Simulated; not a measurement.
# MnS, r2SCAN0: a self-consistent calculation at fixed positions

Program: an electronic-structure code (development build), plane waves with its own PAW datasets. The cell matches entry 1538620 of the Crystallography Open Database, at 1.049 times its volume per atom.

## Input

Lengths are in Å, energies in eV and positions fractional. Keys for the starting density, mixing and convergence are left out.

```yaml
crystal:
  lattice:
    - [0.0, 2.646454, 2.646454]
    - [2.646454, 0.0, 2.646454]
    - [2.646454, 2.646454, 0.0]
  atoms:
    - { symbol: Mn, position: [0.0, 0.0, 0.0], spin: 4.5 }
    - { symbol: S, position: [0.5, 0.5, 0.5], spin: 0.0 }
kpoints:
  mp_grid: { grid: [6, 6, 6], shift: [0, 0, 0] }
magnetization:
  spin_polarized: true
scf:
  occupations: { method: fermi_dirac }
hamiltonian:
  pseudopotentials: { kind: paw }
  xc: r2scan0
basis:
  ecutwfc: 500
```

## Result

- Free energy: -4810.9406 eV per cell, -2405.4703 eV per atom (its zero depends on the PAW datasets)
- Energy extrapolated to zero smearing: -4810.9406 eV per cell
- Valence electrons: 21
- k-points at the start of the run: 16
- Spin: collinear
- Total spin moment of the cell: about 5.0 μB

Electrons near each atom are the smooth valence density's integral over a sphere (radii in Å: Mn 1.40, S 1.32). The spheres may overlap, only waves up to 11 Å⁻¹ are summed, and the values aren't ionic charges. The spin moments are the program's own, from other spheres that don't overlap.

| Atom | Electrons | Spin moment, μB |
|---|---|---|
| Mn 1 | 13.78 | 4.59 |
| S 2 | 5.47 | 0.13 |

Long-wave Fourier components of the smooth valence density, as its integral over the cell times exp(-iG·r), in electrons:

| h k l | d, Å | Re | Im |
|---|---|---|---|
| 1 1 1 | 3.056 | 7.62 | 0.00 |
| 0 0 1 | 3.056 | 7.62 | 0.00 |
| 0 1 0 | 3.056 | 7.62 | 0.00 |
| 1 0 0 | 3.056 | 7.62 | 0.00 |
| 0 1 1 | 2.647 | 11.6 | 0.00 |
| 1 0 1 | 2.647 | 11.6 | 0.00 |
| 1 1 0 | 2.647 | 11.6 | 0.00 |
| 0 1 -1 | 1.871 | 7.63 | 0.00 |
| 1 0 -1 | 1.871 | 7.63 | 0.00 |
| 1 1 2 | 1.871 | 7.63 | 0.00 |
| 1 2 1 | 1.871 | 7.63 | 0.00 |
| 1 -1 0 | 1.871 | 7.63 | 0.00 |
| 2 1 1 | 1.871 | 7.63 | 0.00 |
| 0 2 1 | 1.596 | 5.82 | 0.00 |

This state isn't known to be the ground state.
